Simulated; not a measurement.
# Sm2Ni4, revPBE: a self-consistent calculation at fixed positions

Program: an electronic-structure code (development build), plane waves with its own PAW datasets. The cell is a known structure type with other elements put in, at an estimated volume. It was generated, and needn't be a real material.

## Input

Lengths are in Å, energies in eV and positions fractional. Keys for the starting density, mixing and convergence are left out.

```yaml
crystal:
  lattice:
    - [0.0, 3.687875, 3.687875]
    - [3.687875, 0.0, 3.687875]
    - [3.687875, 3.687875, 0.0]
  atoms:
    - { symbol: Sm, position: [0.0, 0.0, 0.0] }
    - { symbol: Sm, position: [0.25, 0.25, 0.25] }
    - { symbol: Ni, position: [0.625, 0.625, 0.625] }
    - { symbol: Ni, position: [0.125, 0.625, 0.625] }
    - { symbol: Ni, position: [0.625, 0.625, 0.125] }
    - { symbol: Ni, position: [0.625, 0.125, 0.625] }
kpoints:
  mp_grid: { grid: [4, 4, 4], shift: [0.0, 0.0, 0.0] }
magnetization:
  spin_polarized: false
scf:
  occupations: { method: gaussian, width: 0.1735 }
  lower_state_search: "off"
hamiltonian:
  pseudopotentials: { kind: paw }
  xc: revpbe
basis:
  ecutwfc: 420
```

## Result

- Free energy: -39870.1199 eV per cell, -6645.0200 eV per atom (its zero depends on the PAW datasets)
- Energy extrapolated to zero smearing: -39869.6691 eV per cell
- Valence electrons: 104
- k-points at the start of the run: 8
- Spin: not polarised

Electrons near each atom are the smooth valence density's integral over a sphere (radii in Å: Sm 1.40, Ni 1.38). The spheres may overlap, only waves up to 11 Å⁻¹ are summed, and the values aren't ionic charges.

| Atom | Electrons |
|---|---|
| Sm 1 | 13.86 |
| Sm 2 | 13.86 |
| Ni 3 | 17.56 |
| Ni 4 | 17.56 |
| Ni 5 | 17.56 |
| Ni 6 | 17.56 |

Long-wave Fourier components of the smooth valence density, as its integral over the cell times exp(-iG·r), in electrons:

| h k l | d, Å | Re | Im |
|---|---|---|---|
| 0 0 1 | 4.258 | -10.6 | 10.6 |
| 0 1 0 | 4.258 | -10.6 | 10.6 |
| 1 0 0 | 4.258 | -10.6 | 10.6 |
| 1 1 1 | 4.258 | -10.6 | -10.6 |
| 0 1 -1 | 2.608 | 14.8 | 0.00 |
| 1 0 -1 | 2.608 | 14.8 | 0.00 |
| 1 1 2 | 2.608 | 14.8 | 0.00 |
| 1 2 1 | 2.608 | 14.8 | 0.00 |
| 1 -1 0 | 2.608 | 14.8 | 0.00 |
| 2 1 1 | 2.608 | 14.8 | 0.00 |
| 0 1 2 | 2.224 | 22.1 | 22.1 |
| 0 2 1 | 2.224 | 22.1 | 22.1 |
| 1 0 2 | 2.224 | 22.1 | 22.1 |
| 1 1 -1 | 2.224 | 22.1 | -22.1 |

This state isn't known to be the ground state.
